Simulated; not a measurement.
# Pd3AgB2, a composed functional +U: a self-consistent calculation at fixed positions

Program: an electronic-structure code (development build), plane waves with its own PAW datasets. The cell is a crystal's, with a point defect. It was generated, and needn't be a real material.

## Input

Lengths are in Å, energies in eV and positions fractional. Keys for the starting density, mixing and convergence are left out.

```yaml
crystal:
  lattice:
    - [4.878434, 0.018023, 0.000653]
    - [0.019695, 5.350276, -0.000671]
    - [0.000433, -0.000407, 3.258414]
  atoms:
    - { symbol: Pd, position: [0.253421, 0.348659, 0.98374] }
    - { symbol: Pd, position: [0.743924, 0.648212, 0.961916] }
    - { symbol: Pd, position: [0.743005, 0.140572, 0.475986] }
    - { symbol: Ag, position: [0.240926, 0.844132, 0.524012] }
    - { symbol: B, position: [0.998368, 0.990359, 0.002086] }
    - { symbol: B, position: [0.523805, 0.50041, 0.481022] }
kpoints:
  mp_grid: { grid: [4, 4, 6], shift: [0.5, 0.0, 0.5] }
magnetization:
  spin_polarized: false
scf:
  occupations: { method: fermi_dirac }
  lower_state_search: "off"
hamiltonian:
  pseudopotentials: { kind: paw }
  xc: { exchange: r2scan, correlation: pbe }
  hubbard:
    projectors: all-electron-ortho-atomic
    sites: [{ species: Pd, l: d, u: 3.6, j: 0.97 }]
basis:
  ecutwfc: 500
```

## Result

- Free energy: -28869.3902 eV per cell, -4811.5650 eV per atom (its zero depends on the PAW datasets)
- Energy extrapolated to zero smearing: -28869.3713 eV per cell
- Valence electrons: 79
- k-points at the start of the run: 48
- Spin: not polarised

Electrons near each atom are the smooth valence density's integral over a sphere (radii in Å: Pd 1.40, Ag 1.40, B 1.15). The spheres may overlap, only waves up to 11 Å⁻¹ are summed, and the values aren't ionic charges.

| Atom | Electrons |
|---|---|
| Pd 1 | 17.33 |
| Pd 2 | 17.49 |
| Pd 3 | 17.40 |
| Ag 4 | 18.24 |
| B 5 | 2.85 |
| B 6 | 2.87 |

Eigenvalues of the Hubbard occupation matrices (for one spin):

- Pd 1 4d: 0.87 0.91 0.95 0.96 0.96
- Pd 2 4d: 0.86 0.90 0.95 0.95 0.96
- Pd 3 4d: 0.86 0.90 0.95 0.95 0.97

Long-wave Fourier components of the smooth valence density, as its integral over the cell times exp(-iG·r), in electrons:

| h k l | d, Å | Re | Im |
|---|---|---|---|
| 0 1 0 | 5.350 | 0.72 | 1.58 |
| 1 0 0 | 4.878 | -0.62 | -0.56 |
| 1 1 0 | 3.618 | 4.40 | 1.12 |
| 1 -1 0 | 3.592 | 3.29 | -0.94 |
| 0 0 1 | 3.258 | -0.99 | 4.16 |
| 0 1 -1 | 2.783 | -19.9 | 0.49 |
| 0 1 1 | 2.783 | -27.8 | -3.78 |
| 1 0 1 | 2.710 | 3.16 | 0.64 |
| 1 0 -1 | 2.709 | -0.71 | 0.33 |
| 0 2 0 | 2.675 | -10.8 | 0.29 |
| 2 0 0 | 2.439 | -37.6 | -2.61 |
| 1 1 1 | 2.421 | -28.1 | -3.30 |
| 1 1 -1 | 2.421 | -33.3 | 1.40 |
| 1 -1 1 | 2.414 | 33.7 | 3.22 |

This state isn't known to be the ground state.
